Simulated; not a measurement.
# Zr6In2, PBE: a self-consistent calculation at fixed positions

Program: an electronic-structure code (development build), plane waves with its own PAW datasets. The cell is strained, with displaced atoms. It was generated, and needn't be a real material.

## Input

Lengths are in Å, energies in eV and positions fractional. Keys for the starting density, mixing and convergence are left out.

```yaml
crystal:
  lattice:
    - [4.331739, 0.066175, -4.452431]
    - [0.068049, 4.425982, 0.001874]
    - [4.313399, 0.069923, 4.434091]
  atoms:
    - { symbol: Zr, position: [0.262981, 0.520503, 0.752464] }
    - { symbol: Zr, position: [0.737659, 0.496386, 0.250764] }
    - { symbol: Zr, position: [0.018796, 0.020805, 0.480863] }
    - { symbol: Zr, position: [0.516504, 0.030436, 0.03803] }
    - { symbol: Zr, position: [0.23062, 0.451604, 0.253632] }
    - { symbol: Zr, position: [0.735444, 0.502751, 0.768761] }
    - { symbol: In, position: [0.994766, 0.01877, 0.997035] }
    - { symbol: In, position: [0.509952, 0.953535, 0.497861] }
kpoints:
  mp_grid: { grid: [3, 4, 3], shift: [0.5, 0.0, 0.0] }
magnetization:
  spin_polarized: false
scf:
  occupations: { method: fermi_dirac }
  lower_state_search: "off"
hamiltonian:
  pseudopotentials: { kind: paw }
  xc: pbe
basis:
  ecutwfc: 420
```

## Result

- Free energy: -36299.4099 eV per cell, -4537.4262 eV per atom (its zero depends on the PAW datasets)
- Energy extrapolated to zero smearing: -36299.2926 eV per cell
- Valence electrons: 98
- k-points at the start of the run: 19
- Spin: not polarised

Electrons near each atom are the smooth valence density's integral over a sphere (radii in Å: Zr 1.40, In 1.40). The spheres may overlap, only waves up to 11 Å⁻¹ are summed, and the values aren't ionic charges.

| Atom | Electrons |
|---|---|
| Zr 1 | 10.11 |
| Zr 2 | 10.25 |
| Zr 3 | 10.18 |
| Zr 4 | 10.24 |
| Zr 5 | 10.25 |
| Zr 6 | 10.14 |
| In 7 | 11.75 |
| In 8 | 11.78 |

Long-wave Fourier components of the smooth valence density, as its integral over the cell times exp(-iG·r), in electrons:

| h k l | d, Å | Re | Im |
|---|---|---|---|
| 1 0 0 | 6.208 | -1.29 | 0.98 |
| 0 0 1 | 6.182 | 0.85 | -3.60 |
| 1 0 -1 | 4.443 | 2.90 | 3.15 |
| 0 1 0 | 4.424 | 2.62 | -2.57 |
| 1 0 1 | 4.321 | 3.30 | 2.03 |
| 1 1 0 | 3.641 | 0.04 | -3.22 |
| 0 1 1 | 3.638 | -4.53 | -6.64 |
| 1 -1 0 | 3.567 | 2.61 | 3.72 |
| 0 1 -1 | 3.560 | 3.11 | -1.20 |
| 1 1 1 | 3.140 | 3.76 | 8.37 |
| 1 -1 -1 | 3.137 | 3.38 | -2.80 |
| 1 1 -1 | 3.134 | 4.20 | -0.98 |
| 2 0 0 | 3.104 | 3.48 | -5.78 |
| 0 0 2 | 3.091 | 2.70 | 1.10 |

This state isn't known to be the ground state.
